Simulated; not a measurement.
# SnCa6H4, PBE: a self-consistent calculation at fixed positions

Program: an electronic-structure code (development build), plane waves with its own PAW datasets. The cell is a crystal's, with a point defect. It was generated, and needn't be a real material.

## Input

Lengths are in Å, energies in eV and positions fractional. Keys for the starting density, mixing and convergence are left out.

```yaml
crystal:
  lattice:
    - [4.387938, 5.700742, -0.018598]
    - [4.320917, -5.648485, -0.129337]
    - [0.087099, -0.050836, -5.140026]
  atoms:
    - { symbol: Sn, position: [0.699796, 0.310245, 0.748927] }
    - { symbol: Ca, position: [0.11024, 0.896902, 0.752567] }
    - { symbol: Ca, position: [0.878384, 0.109937, 0.275506] }
    - { symbol: Ca, position: [0.593726, 0.808043, 0.75298] }
    - { symbol: Ca, position: [0.406931, 0.190676, 0.235323] }
    - { symbol: Ca, position: [0.80632, 0.58396, 0.259387] }
    - { symbol: Ca, position: [0.190857, 0.414001, 0.745926] }
    - { symbol: H, position: [0.158551, 0.149832, 0.978268] }
    - { symbol: H, position: [0.870857, 0.83942, 0.483525] }
    - { symbol: H, position: [0.855123, 0.847253, 0.00818] }
    - { symbol: H, position: [0.135719, 0.147009, 0.4968] }
kpoints:
  mp_grid: { grid: [3, 3, 4], shift: [0.5, 0.0, 0.0] }
magnetization:
  spin_polarized: false
scf:
  occupations: { method: fermi_dirac, width: 0.0788 }
  lower_state_search: "off"
hamiltonian:
  pseudopotentials: { kind: paw }
  xc: pbe
basis:
  ecutwfc: 420
```

## Result

- Free energy: -16992.8357 eV per cell, -1544.8032 eV per atom (its zero depends on the PAW datasets)
- Energy extrapolated to zero smearing: -16992.7679 eV per cell
- Valence electrons: 78
- k-points at the start of the run: 19
- Spin: not polarised

Electrons near each atom are the smooth valence density's integral over a sphere (radii in Å: Sn 1.40, Ca 1.40, H 0.66). The spheres may overlap, only waves up to 11 Å⁻¹ are summed, and the values aren't ionic charges.

| Atom | Electrons |
|---|---|
| Sn 1 | 12.30 |
| Ca 2 | 8.52 |
| Ca 3 | 8.51 |
| Ca 4 | 8.40 |
| Ca 5 | 8.45 |
| Ca 6 | 8.49 |
| Ca 7 | 8.42 |
| H 8 | 0.69 |
| H 9 | 0.70 |
| H 10 | 0.68 |
| H 11 | 0.69 |

Long-wave Fourier components of the smooth valence density, as its integral over the cell times exp(-iG·r), in electrons:

| h k l | d, Å | Re | Im |
|---|---|---|---|
| 1 0 0 | 6.948 | 3.19 | 12.4 |
| 0 1 0 | 6.865 | 2.51 | -11.9 |
| 1 -1 0 | 5.673 | 3.68 | -7.63 |
| 0 0 1 | 5.137 | -1.00 | 11.5 |
| 1 1 0 | 4.352 | 1.17 | -0.66 |
| 0 1 1 | 4.192 | -4.59 | -3.33 |
| 1 0 1 | 4.161 | 3.15 | -4.13 |
| 1 0 -1 | 4.101 | -6.56 | 1.24 |
| 0 1 -1 | 4.038 | 4.57 | 3.69 |
| 1 -1 -1 | 3.846 | 6.66 | 5.42 |
| 1 -1 1 | 3.771 | -6.49 | -8.02 |
| 2 -1 0 | 3.485 | 7.05 | -5.44 |
| 2 0 0 | 3.474 | -11.4 | -5.34 |
| 1 -2 0 | 3.453 | 8.34 | -4.98 |

This state isn't known to be the ground state.
